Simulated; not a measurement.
# GaO3H6, r2SCAN: a self-consistent calculation at fixed positions

Program: an electronic-structure code (development build), plane waves with its own PAW datasets. The system is an isolated atom, molecule or cluster in a periodic box.

## Input

Lengths are in Å, energies in eV and positions fractional. Keys for the starting density, mixing and convergence are left out.

```yaml
crystal:
  lattice:
    - [12.178161, 0.0, 0.0]
    - [0.0, 11.964243, 0.0]
    - [0.0, 0.0, 10.497158]
  atoms:
    - { symbol: Ga, position: [0.509726664, 0.459111698, 0.436722089], spin: 1.0 }
    - { symbol: O, position: [0.400820518, 0.425955307, 0.524121127] }
    - { symbol: H, position: [0.383893029, 0.44124207, 0.618290481] }
    - { symbol: H, position: [0.327647041, 0.38273825, 0.502864338] }
    - { symbol: O, position: [0.621124893, 0.402351136, 0.506878824] }
    - { symbol: H, position: [0.643828253, 0.412396401, 0.597652937] }
    - { symbol: H, position: [0.672352959, 0.345596487, 0.476332627] }
    - { symbol: O, position: [0.526227507, 0.601883087, 0.450826582] }
    - { symbol: H, position: [0.534267837, 0.645958724, 0.526573743] }
    - { symbol: H, position: [0.52616721, 0.654403513, 0.381709519] }
kpoints:
  mp_grid: { grid: [1, 1, 1], shift: [0.0, 0.0, 0.0] }
magnetization:
  spin_polarized: true
scf:
  occupations: { method: methfessel_paxton, width: 0.0555 }
hamiltonian:
  pseudopotentials: { kind: paw }
  xc: r2scan
basis:
  ecutwfc: 500
```

## Result

- Free energy: -5584.3735 eV per cell, -558.4373 eV per atom (its zero depends on the PAW datasets)
- Energy extrapolated to zero smearing: -5584.3735 eV per cell
- Valence electrons: 37
- k-points at the start of the run: 1
- Spin: collinear
- Total spin moment of the cell: about -1.0 μB

Electrons near each atom are the smooth valence density's integral over a sphere (radii in Å: Ga 1.40, O 0.95, H 0.66). The spheres may overlap, only waves up to 11 Å⁻¹ are summed, and the values aren't ionic charges. The spin moments are the program's own, from other spheres that don't overlap.

| Atom | Electrons | Spin moment, μB |
|---|---|---|
| Ga 1 | 14.29 | -0.01 |
| O 2 | 6.07 | -0.02 |
| H 3 | 0.90 | 0.00 |
| H 4 | 0.83 | -0.02 |
| O 5 | 6.13 | -0.01 |
| H 6 | 0.96 | 0.00 |
| H 7 | 1.00 | 0.00 |
| O 8 | 6.15 | -0.01 |
| H 9 | 1.06 | 0.00 |
| H 10 | 1.05 | 0.00 |

Long-wave Fourier components of the smooth valence density, as its integral over the cell times exp(-iG·r), in electrons:

| h k l | d, Å | Re | Im |
|---|---|---|---|
| 1 0 0 | 12.178 | -31.5 | 2.65 |
| 0 1 0 | 11.964 | -31.2 | -6.56 |
| 0 0 1 | 10.497 | -33.3 | -4.99 |
| 1 1 0 | 8.535 | 27.2 | 2.39 |
| 1 -1 0 | 8.535 | 26.5 | -5.96 |
| 1 0 1 | 7.951 | 29.5 | 2.89 |
| 1 0 -1 | 7.951 | 27.3 | -7.89 |
| 0 1 1 | 7.891 | 29.0 | 10.6 |
| 0 1 -1 | 7.891 | 27.2 | 1.66 |
| 1 1 1 | 6.622 | -26.2 | -7.03 |
| 1 1 -1 | 6.622 | -22.9 | 2.61 |
| 1 -1 1 | 6.622 | -24.1 | 0.83 |
| 1 -1 -1 | 6.622 | -23.6 | 10.3 |
| 2 0 0 | 6.089 | 19.6 | -4.00 |

This state isn't known to be the ground state.
